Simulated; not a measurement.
# N2Co3Er, a composed functional: a self-consistent calculation at fixed positions

Program: an electronic-structure code (development build), plane waves with its own PAW datasets. The cell is a known structure type with other elements put in, then strained and with its atoms displaced. It was generated, and needn't be a real material.

## Input

Lengths are in Å, energies in eV and positions fractional. Keys for the starting density, mixing and convergence are left out.

```yaml
crystal:
  lattice:
    - [5.323223, 0.003783, -0.000213]
    - [2.658332, -4.617948, 0.00412]
    - [0.064032, 0.00284, -3.056711]
  atoms:
    - { symbol: "N", position: [0.38437, 0.281694, 0.994635] }
    - { symbol: "N", position: [0.644815, 0.631519, 0.989717] }
    - { symbol: Co, position: [0.517543, 0.501061, 0.454264] }
    - { symbol: Co, position: [0.994121, 0.498215, 0.494007] }
    - { symbol: Co, position: [0.50733, 0.97991, 0.484888] }
    - { symbol: Er, position: [0.011174, 0.032991, 0.981412] }
kpoints:
  mp_grid: { grid: [4, 4, 6], shift: [0.0, 0.0, 0.5] }
magnetization:
  spin_polarized: false
scf:
  occupations: { method: fermi_dirac }
  lower_state_search: "off"
hamiltonian:
  pseudopotentials: { kind: paw }
  xc: { exchange: { b88: 0.39, slater: 0.61 }, correlation: pbe }
basis:
  ecutwfc: 420
```

## Result

- Free energy: -27879.1739 eV per cell, -4646.5290 eV per atom (its zero depends on the PAW datasets)
- Energy extrapolated to zero smearing: -27878.7715 eV per cell
- Valence electrons: 83
- k-points at the start of the run: 48
- Spin: not polarised

Electrons near each atom are the smooth valence density's integral over a sphere (radii in Å: N 1.02, Co 1.39, Er 1.40). The spheres may overlap, only waves up to 11 Å⁻¹ are summed, and the values aren't ionic charges.

| Atom | Electrons |
|---|---|
| N 1 | 4.58 |
| N 2 | 4.74 |
| Co 3 | 17.16 |
| Co 4 | 16.55 |
| Co 5 | 16.82 |
| Er 6 | 20.08 |

Long-wave Fourier components of the smooth valence density, as its integral over the cell times exp(-iG·r), in electrons:

| h k l | d, Å | Re | Im |
|---|---|---|---|
| 0 1 0 | 4.620 | -0.94 | -2.96 |
| 1 0 0 | 4.614 | -2.41 | 2.10 |
| 1 1 0 | 4.609 | -0.32 | -9.07 |
| 0 0 1 | 3.057 | -16.2 | -3.27 |
| 1 -1 0 | 2.667 | 6.75 | 0.31 |
| 1 2 0 | 2.664 | 5.49 | -3.92 |
| 2 1 0 | 2.661 | 6.40 | -2.02 |
| 1 0 1 | 2.571 | 20.4 | 2.52 |
| 1 1 1 | 2.568 | 22.4 | -1.43 |
| 0 1 -1 | 2.551 | 20.8 | -8.66 |
| 0 1 1 | 2.547 | 21.6 | -0.78 |
| 1 1 -1 | 2.527 | 22.2 | -0.68 |
| 1 0 -1 | 2.526 | 19.2 | -7.89 |
| 0 2 0 | 2.310 | 40.1 | -3.53 |

This state isn't known to be the ground state.
